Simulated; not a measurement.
# Sr2Au2Bi2, a composed functional: a self-consistent calculation at fixed positions

Program: an electronic-structure code (development build), plane waves with its own PAW datasets. The cell is a slab in vacuum. It was generated, and needn't be a real material.

## Input

Lengths are in Å, energies in eV and positions fractional. Keys for the starting density, mixing and convergence are left out.

```yaml
crystal:
  lattice:
    - [8.566298, 0.0, 0.0]
    - [0.005428, 4.735624, 0.0]
    - [0.0, 0.0, 14.79666]
  atoms:
    - { symbol: Sr, position: [0.249, 0.561074, 0.134356] }
    - { symbol: Sr, position: [0.758173, 0.064757, 0.226239] }
    - { symbol: Au, position: [0.002817, 0.088754, 0.050746] }
    - { symbol: Au, position: [0.493145, 0.0741, 0.039513] }
    - { symbol: Bi, position: [0.745423, 0.574274, 0.14197] }
    - { symbol: Bi, position: [0.24864, 0.071503, 0.226892] }
kpoints:
  mp_grid: { grid: [2, 4, 1], shift: [0.0, 0.5, 0.0] }
magnetization:
  spin_polarized: false
scf:
  occupations: { method: fermi_dirac, width: 0.0926 }
  lower_state_search: "off"
hamiltonian:
  pseudopotentials: { kind: paw }
  xc: { exchange: slater, correlation: lda }
basis:
  ecutwfc: 420
```

## Result

- Free energy: -56784.7707 eV per cell, -9464.1285 eV per atom (its zero depends on the PAW datasets)
- Energy extrapolated to zero smearing: -56784.7178 eV per cell
- Valence electrons: 88
- k-points at the start of the run: 4
- Spin: not polarised

Electrons near each atom are the smooth valence density's integral over a sphere (radii in Å: Sr 1.40, Au 1.40, Bi 1.40). The spheres may overlap, only waves up to 11 Å⁻¹ are summed, and the values aren't ionic charges.

| Atom | Electrons |
|---|---|
| Sr 1 | 8.21 |
| Sr 2 | 8.26 |
| Au 3 | 17.65 |
| Au 4 | 17.63 |
| Bi 5 | 13.00 |
| Bi 6 | 12.99 |

Long-wave Fourier components of the smooth valence density, as its integral over the cell times exp(-iG·r), in electrons:

| h k l | d, Å | Re | Im |
|---|---|---|---|
| 0 0 1 | 14.797 | 54.9 | -52.7 |
| 1 0 0 | 8.566 | 0.24 | -1.23 |
| 1 0 1 | 7.413 | -1.71 | -0.24 |
| 1 0 -1 | 7.413 | 0.78 | 2.71 |
| 0 0 2 | 7.398 | 4.67 | -46.6 |
| 1 0 2 | 5.599 | 1.12 | 0.26 |
| 1 0 -2 | 5.599 | -4.43 | 3.88 |
| 0 0 3 | 4.932 | -3.72 | -15.9 |
| 0 1 0 | 4.736 | 26.9 | -15.1 |
| 0 1 1 | 4.510 | 11.9 | -21.5 |
| 0 1 -1 | 4.510 | 23.4 | 0.19 |
| 2 0 0 | 4.283 | -4.65 | 0.54 |
| 1 0 3 | 4.274 | 1.97 | -4.79 |
| 1 0 -3 | 4.274 | -6.59 | -1.66 |

This state isn't known to be the ground state.
